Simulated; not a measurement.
# Mo, r2SCAN: a self-consistent calculation at fixed positions

Program: an electronic-structure code (development build), plane waves with its own PAW datasets. The system is an isolated atom, molecule or cluster in a periodic box.

## Input

Lengths are in Å, energies in eV and positions fractional. Keys for the starting density, mixing and convergence are left out.

```yaml
crystal:
  lattice:
    - [9.370794, 0.0, 0.0]
    - [0.0, 9.048011, 0.0]
    - [0.0, 0.0, 9.392026]
  atoms:
    - { symbol: Mo, position: [0.5, 0.5, 0.5], spin: 6.0 }
kpoints:
  mp_grid: { grid: [1, 1, 1], shift: [0.0, 0.0, 0.0] }
magnetization:
  spin_polarized: true
scf:
  occupations: { method: fermi_dirac, width: 0.0379 }
hamiltonian:
  pseudopotentials: { kind: paw }
  xc: r2scan
basis:
  ecutwfc: 500
```

## Result

- Free energy: -4961.9790 eV per cell, -4961.9790 eV per atom (its zero depends on the PAW datasets)
- Energy extrapolated to zero smearing: -4961.9790 eV per cell
- Valence electrons: 14
- k-points at the start of the run: 1
- Spin: collinear
- Total spin moment of the cell: about -6.0 μB

Electrons near each atom are the smooth valence density's integral over a sphere (radii in Å: Mo 1.40). The spheres may overlap, only waves up to 11 Å⁻¹ are summed, and the values aren't ionic charges. The spin moments are the program's own, from other spheres that don't overlap.

| Atom | Electrons | Spin moment, μB |
|---|---|---|
| Mo 1 | 12.25 | -5.99 |

Long-wave Fourier components of the smooth valence density, as its integral over the cell times exp(-iG·r), in electrons:

| h k l | d, Å | Re | Im |
|---|---|---|---|
| 0 0 1 | 9.392 | -13.0 | 0.00 |
| 1 0 0 | 9.371 | -13.0 | 0.00 |
| 0 1 0 | 9.048 | -12.9 | 0.00 |
| 1 0 1 | 6.634 | 12.2 | 0.00 |
| 1 0 -1 | 6.634 | 12.2 | 0.00 |
| 0 1 1 | 6.516 | 12.1 | 0.00 |
| 0 1 -1 | 6.516 | 12.1 | 0.00 |
| 1 1 0 | 6.509 | 12.1 | 0.00 |
| 1 -1 0 | 6.509 | 12.1 | 0.00 |
| 1 1 1 | 5.350 | -11.3 | 0.00 |
| 1 1 -1 | 5.350 | -11.3 | 0.00 |
| 1 -1 1 | 5.350 | -11.3 | 0.00 |
| 1 -1 -1 | 5.350 | -11.3 | 0.00 |
| 0 0 2 | 4.696 | 10.7 | 0.00 |

This state isn't known to be the ground state.
